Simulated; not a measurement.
# Mn2Sb2Se4Br2, a composed functional: a self-consistent calculation at fixed positions

Program: an electronic-structure code (development build), plane waves with its own PAW datasets. The cell is a known structure type with other elements put in, then strained and with its atoms displaced. It was generated, and needn't be a real material.

## Input

Lengths are in Å, energies in eV and positions fractional. Keys for the starting density, mixing and convergence are left out.

```yaml
crystal:
  lattice:
    - [0.035549, 3.856302, -0.063427]
    - [6.339558, -1.869675, -0.0318]
    - [0.263974, 0.159393, -9.643975]
  atoms:
    - { symbol: Mn, position: [0.029696, 0.026664, 0.508056] }
    - { symbol: Sb, position: [0.365284, 0.620272, 0.795192] }
    - { symbol: Sb, position: [0.649647, 0.407799, 0.19876] }
    - { symbol: Se, position: [0.024604, 0.913029, 0.767494] }
    - { symbol: Se, position: [0.027952, 0.151668, 0.229314] }
    - { symbol: Br, position: [0.333077, 0.727854, 0.4294] }
    - { symbol: Br, position: [0.559466, 0.253368, 0.595995] }
    - { symbol: Se, position: [0.340733, 0.735802, 0.069092] }
    - { symbol: Se, position: [0.598587, 0.296054, 0.968972] }
    - { symbol: Mn, position: [0.036263, 0.05385, 0.024234] }
kpoints:
  mp_grid: { grid: [5, 3, 2], shift: [0.0, 0.5, 0.0] }
magnetization:
  spin_polarized: false
scf:
  occupations: { method: fermi_dirac, width: 0.0105 }
  lower_state_search: "off"
hamiltonian:
  pseudopotentials: { kind: paw }
  xc: { exchange: { pbe: 0.46, b88: 0.54 }, correlation: lyp }
basis:
  ecutwfc: 420
```

## Result

- Free energy: -48266.4969 eV per cell, -4826.6497 eV per atom (its zero depends on the PAW datasets)
- Energy extrapolated to zero smearing: -48266.4922 eV per cell
- Valence electrons: 138
- k-points at the start of the run: 16
- Spin: not polarised

Electrons near each atom are the smooth valence density's integral over a sphere (radii in Å: Mn 1.40, Sb 1.40, Se 1.40, Br 1.40). The spheres may overlap, only waves up to 11 Å⁻¹ are summed, and the values aren't ionic charges.

| Atom | Electrons |
|---|---|
| Mn 1 | 14.18 |
| Sb 2 | 12.97 |
| Sb 3 | 13.26 |
| Se 4 | 15.05 |
| Se 5 | 15.47 |
| Br 6 | 6.03 |
| Br 7 | 6.13 |
| Se 8 | 14.96 |
| Se 9 | 15.30 |
| Mn 10 | 14.80 |

Long-wave Fourier components of the smooth valence density, as its integral over the cell times exp(-iG·r), in electrons:

| h k l | d, Å | Re | Im |
|---|---|---|---|
| 0 0 1 | 9.637 | 29.7 | -3.88 |
| 0 1 0 | 6.353 | 20.5 | -8.70 |
| 0 1 1 | 5.396 | -28.0 | 0.28 |
| 0 1 -1 | 5.216 | 11.3 | -7.23 |
| 0 0 2 | 4.819 | 5.66 | -12.4 |
| 0 1 2 | 3.909 | 8.21 | -9.48 |
| 0 1 -2 | 3.773 | 19.3 | -1.81 |
| 1 0 0 | 3.706 | 11.9 | -13.4 |
| 1 -1 0 | 3.671 | 23.3 | -3.59 |
| 1 0 1 | 3.509 | -5.42 | -3.15 |
| 1 -1 1 | 3.454 | -1.25 | 0.13 |
| 1 0 -1 | 3.412 | -18.2 | 1.06 |
| 1 -1 -1 | 3.407 | -11.9 | -4.65 |
| 0 0 3 | 3.212 | -11.1 | -8.91 |

This state isn't known to be the ground state.
